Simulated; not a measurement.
# LaAs, a composed functional: a self-consistent calculation at fixed positions

Program: an electronic-structure code (development build), plane waves with its own PAW datasets. The cell is strained, with displaced atoms. It was generated, and needn't be a real material.

## Input

Lengths are in Å, energies in eV and positions fractional. Keys for the starting density, mixing and convergence are left out.

```yaml
crystal:
  lattice:
    - [-0.069915, 2.974557, 3.156468]
    - [3.038703, 0.002093, 3.084459]
    - [3.118723, 2.982568, -0.077927]
  atoms:
    - { symbol: La, position: [0.9886, 0.051812, 0.945283] }
    - { symbol: As, position: [0.536714, 0.499482, 0.461142] }
kpoints:
  mp_grid: { grid: [5, 5, 5], shift: [0.0, 0.5, 0.0] }
magnetization:
  spin_polarized: false
scf:
  occupations: { method: fermi_dirac, width: 0.0127 }
  lower_state_search: "off"
hamiltonian:
  pseudopotentials: { kind: paw }
  xc:
    exchange: { pbe: { weight: 1.0, kappa: 1.298, mu: 0.1558 } }
    correlation: pbesol
basis:
  ecutwfc: 420
```

## Result

- Free energy: -11034.9237 eV per cell, -5517.4618 eV per atom (its zero depends on the PAW datasets)
- Energy extrapolated to zero smearing: -11034.9237 eV per cell
- Valence electrons: 26
- k-points at the start of the run: 63
- Spin: not polarised

Electrons near each atom are the smooth valence density's integral over a sphere (radii in Å: La 1.40, As 1.40). The spheres may overlap, only waves up to 11 Å⁻¹ are summed, and the values aren't ionic charges.

| Atom | Electrons |
|---|---|
| La 1 | 8.21 |
| As 2 | 14.19 |

Long-wave Fourier components of the smooth valence density, as its integral over the cell times exp(-iG·r), in electrons:

| h k l | d, Å | Re | Im |
|---|---|---|---|
| 0 0 1 | 3.618 | -6.06 | -0.96 |
| 1 0 0 | 3.605 | -5.80 | 2.98 |
| 1 1 1 | 3.503 | -6.11 | 0.27 |
| 0 1 0 | 3.500 | -6.36 | -1.68 |
| 1 1 0 | 3.157 | 14.4 | -3.46 |
| 0 1 1 | 3.111 | 14.3 | 2.64 |
| 1 0 1 | 2.978 | 13.6 | 1.67 |
| 1 0 -1 | 2.271 | 9.26 | -4.27 |
| 0 1 -1 | 2.168 | 8.95 | -3.01 |
| 1 2 1 | 2.165 | 9.54 | -0.29 |
| 2 1 1 | 2.164 | 9.35 | -1.33 |
| 1 1 2 | 2.155 | 9.05 | 2.73 |
| 1 -1 0 | 2.148 | 9.10 | -1.05 |
| 1 1 -1 | 1.917 | -5.01 | 2.37 |

This state isn't known to be the ground state.
